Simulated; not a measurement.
# AsS2Li, r2SCAN: a self-consistent calculation at fixed positions

Program: an electronic-structure code (development build), plane waves with its own PAW datasets. The cell is a known structure type with other elements put in, at an estimated volume. It was generated, and needn't be a real material.

## Input

Lengths are in Å, energies in eV and positions fractional. Keys for the starting density, mixing and convergence are left out.

```yaml
crystal:
  lattice:
    - [3.557667, 0.0, 0.0]
    - [-1.778834, 3.081032, 0.0]
    - [0.0, 0.0, 5.94935]
  atoms:
    - { symbol: As, position: [0.0, 0.0, 0.0] }
    - { symbol: S, position: [0.3333, 0.6667, 0.25] }
    - { symbol: S, position: [0.6667, 0.3333, 0.75] }
    - { symbol: Li, position: [0.0, 0.0, 0.5] }
kpoints:
  mp_grid: { grid: [6, 6, 3], shift: [0.0, 0.0, 0.0] }
magnetization:
  spin_polarized: false
scf:
  occupations: { method: fermi_dirac, width: 0.0911 }
  lower_state_search: "off"
hamiltonian:
  pseudopotentials: { kind: paw }
  xc: r2scan
basis:
  ecutwfc: 500
```

## Result

- Free energy: -6883.5520 eV per cell, -1720.8880 eV per atom (its zero depends on the PAW datasets)
- Energy extrapolated to zero smearing: -6883.5519 eV per cell
- Valence electrons: 30
- k-points at the start of the run: 34
- Spin: not polarised

Electrons near each atom are the smooth valence density's integral over a sphere (radii in Å: As 1.40, S 1.32, Li 1.40). The spheres may overlap, only waves up to 11 Å⁻¹ are summed, and the values aren't ionic charges.

| Atom | Electrons |
|---|---|
| As 1 | 13.90 |
| S 2 | 5.40 |
| S 3 | 5.40 |
| Li 4 | 2.87 |

Long-wave Fourier components of the smooth valence density, as the integral over the cell of the density times exp(-iG·r), in electrons:

| h k l | d, Å | Re | Im |
|---|---|---|---|
| 0 0 1 | 5.949 | 10.7 | 0.00 |
| 0 1 0 | 3.081 | 9.21 | 0.00 |
| 1 0 0 | 3.081 | 9.21 | 0.00 |
| 1 -1 0 | 3.081 | 9.21 | 0.00 |
| 0 0 2 | 2.975 | 6.50 | 0.00 |
| 1 0 1 | 2.736 | 3.78 | 0.00 |
| 1 0 -1 | 2.736 | 11.4 | 0.00 |
| 0 1 1 | 2.736 | 11.4 | 0.00 |
| 0 1 -1 | 2.736 | 3.78 | 0.00 |
| 1 -1 1 | 2.736 | 11.4 | 0.00 |
| 1 -1 -1 | 2.736 | 3.78 | 0.00 |
| 1 0 2 | 2.140 | 10.2 | 0.00 |
| 1 0 -2 | 2.140 | 10.3 | 0.00 |
| 0 1 2 | 2.140 | 10.3 | 0.00 |

This state isn't known to be the ground state.
